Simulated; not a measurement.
# Br6Pb2Cs2, PBE: a self-consistent calculation at fixed positions

Program: an electronic-structure code (development build), plane waves with its own PAW datasets. The cell is strained, with displaced atoms. It was generated, and needn't be a real material.

## Input

Lengths are in Å, energies in eV and positions fractional. Keys for the starting density, mixing and convergence are left out.

```yaml
crystal:
  lattice:
    - [5.924367, 0.002648, -5.99482]
    - [0.005134, 5.908596, 0.002486]
    - [5.816672, 0.00762, 5.887125]
  atoms:
    - { symbol: Br, position: [0.238331, 0.475322, 0.754675] }
    - { symbol: Br, position: [0.762311, 0.544794, 0.253823] }
    - { symbol: Br, position: [0.984385, 0.992998, 0.500801] }
    - { symbol: Br, position: [0.480761, 0.984182, 0.999352] }
    - { symbol: Br, position: [0.229085, 0.512204, 0.23882] }
    - { symbol: Br, position: [0.765552, 0.501487, 0.752113] }
    - { symbol: Pb, position: [0.007421, 0.46117, 0.502385] }
    - { symbol: Pb, position: [0.477934, 0.504054, 0.013327] }
    - { symbol: Cs, position: [0.972437, 0.976942, 0.981945] }
    - { symbol: Cs, position: [0.503495, 0.002475, 0.508252] }
kpoints:
  mp_grid: { grid: [2, 3, 2], shift: [0.5, 0.5, 0.0] }
magnetization:
  spin_polarized: false
scf:
  occupations: { method: methfessel_paxton, width: 0.1909 }
  lower_state_search: "off"
hamiltonian:
  pseudopotentials: { kind: paw }
  xc: pbe
basis:
  ecutwfc: 420
```

## Result

- Free energy: -51866.1989 eV per cell, -5186.6199 eV per atom (its zero depends on the PAW datasets)
- Energy extrapolated to zero smearing: -51866.1989 eV per cell
- Valence electrons: 88
- k-points at the start of the run: 6
- Spin: not polarised

Electrons near each atom are the smooth valence density's integral over a sphere (radii in Å: Br 1.40, Pb 1.40, Cs 1.40). The spheres may overlap, only waves up to 11 Å⁻¹ are summed, and the values aren't ionic charges.

| Atom | Electrons |
|---|---|
| Br 1 | 6.09 |
| Br 2 | 6.06 |
| Br 3 | 6.09 |
| Br 4 | 6.09 |
| Br 5 | 6.09 |
| Br 6 | 6.06 |
| Pb 7 | 11.89 |
| Pb 8 | 11.84 |
| Cs 9 | 6.67 |
| Cs 10 | 6.66 |

Long-wave Fourier components of the smooth valence density, as its integral over the cell times exp(-iG·r), in electrons:

| h k l | d, Å | Re | Im |
|---|---|---|---|
| 1 0 0 | 8.428 | 2.48 | -0.90 |
| 0 0 1 | 8.275 | 0.50 | 0.47 |
| 1 0 -1 | 5.940 | -21.0 | -3.24 |
| 0 1 0 | 5.909 | -20.8 | 0.39 |
| 1 0 1 | 5.870 | -21.3 | -0.64 |
| 1 1 0 | 4.840 | -3.83 | 0.84 |
| 1 -1 0 | 4.837 | 0.26 | 4.99 |
| 0 1 1 | 4.813 | 1.72 | 5.42 |
| 0 1 -1 | 4.804 | -3.32 | 2.41 |
| 2 0 0 | 4.214 | 19.5 | 4.92 |
| 1 -1 -1 | 4.191 | 19.3 | -0.32 |
| 1 1 -1 | 4.187 | 19.3 | 3.52 |
| 1 1 1 | 4.168 | 19.8 | 2.83 |
| 1 -1 1 | 4.161 | 19.3 | -1.62 |

This state isn't known to be the ground state.
